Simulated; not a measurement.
# Hf2Br8, a composed functional: a self-consistent calculation at fixed positions

Program: an electronic-structure code (development build), plane waves with its own PAW datasets. The cell is a known structure type with other elements put in, at an estimated volume. It was generated, and needn't be a real material.

## Input

Lengths are in Å, energies in eV and positions fractional. Keys for the starting density, mixing and convergence are left out.

```yaml
crystal:
  lattice:
    - [6.688893, 0.0, 0.0]
    - [0.0, 7.798951, 0.0]
    - [-2.139389, 0.0, 6.195657]
  atoms:
    - { symbol: Hf, position: [0.5, 0.33737, 0.25] }
    - { symbol: Hf, position: [0.5, 0.66263, 0.75] }
    - { symbol: Br, position: [0.2742, 0.6063, 0.0029] }
    - { symbol: Br, position: [0.7258, 0.6063, 0.4971] }
    - { symbol: Br, position: [0.7258, 0.3937, 0.9971] }
    - { symbol: Br, position: [0.2742, 0.3937, 0.5029] }
    - { symbol: Br, position: [0.2443, 0.1375, 0.0233] }
    - { symbol: Br, position: [0.7557, 0.1375, 0.4767] }
    - { symbol: Br, position: [0.7557, 0.8625, 0.9767] }
    - { symbol: Br, position: [0.2443, 0.8625, 0.5233] }
kpoints:
  mp_grid: { grid: [3, 3, 3], shift: [0.5, 0.0, 0.0] }
magnetization:
  spin_polarized: false
scf:
  occupations: { method: cold, width: 0.1724 }
  lower_state_search: "off"
hamiltonian:
  pseudopotentials: { kind: paw }
  xc: { exchange: { slater: 0.9, rpw86: 0.1 }, correlation: pbe }
basis:
  ecutwfc: 420
```

## Result

- Free energy: -52242.9602 eV per cell, -5224.2960 eV per atom (its zero depends on the PAW datasets)
- Energy extrapolated to zero smearing: -52242.9602 eV per cell
- Valence electrons: 108
- k-points at the start of the run: 10
- Spin: not polarised

Electrons near each atom are the smooth valence density's integral over a sphere (radii in Å: Hf 1.40, Br 1.40). The spheres may overlap, only waves up to 11 Å⁻¹ are summed, and the values aren't ionic charges.

| Atom | Electrons |
|---|---|
| Hf 1 | 24.03 |
| Hf 2 | 24.03 |
| Br 3 | 6.08 |
| Br 4 | 6.08 |
| Br 5 | 6.08 |
| Br 6 | 6.08 |
| Br 7 | 6.08 |
| Br 8 | 6.08 |
| Br 9 | 6.08 |
| Br 10 | 6.08 |

Long-wave Fourier components of the smooth valence density, as the integral over the cell of the density times exp(-iG·r), in electrons:

| h k l | d, Å | Re | Im |
|---|---|---|---|
| 0 1 0 | 7.799 | -28.3 | 0.00 |
| 1 0 0 | 6.323 | -49.1 | 0.00 |
| 1 1 0 | 4.911 | 25.4 | 0.00 |
| 1 -1 0 | 4.911 | 25.4 | 0.00 |
| 0 1 1 | 4.851 | -38.8 | 0.00 |
| 0 1 -1 | 4.851 | 38.8 | 0.00 |
| 1 1 -1 | 4.435 | -38.4 | 0.00 |
| 1 -1 -1 | 4.435 | 38.4 | 0.00 |
| 0 2 0 | 3.900 | -17.1 | 0.00 |
| 1 1 1 | 3.447 | 29.7 | 0.00 |
| 1 -1 1 | 3.447 | -29.7 | 0.00 |
| 1 2 0 | 3.319 | 16.2 | 0.00 |
| 1 -2 0 | 3.319 | 16.2 | 0.00 |
| 0 2 1 | 3.300 | 30.4 | 0.00 |

This state isn't known to be the ground state.
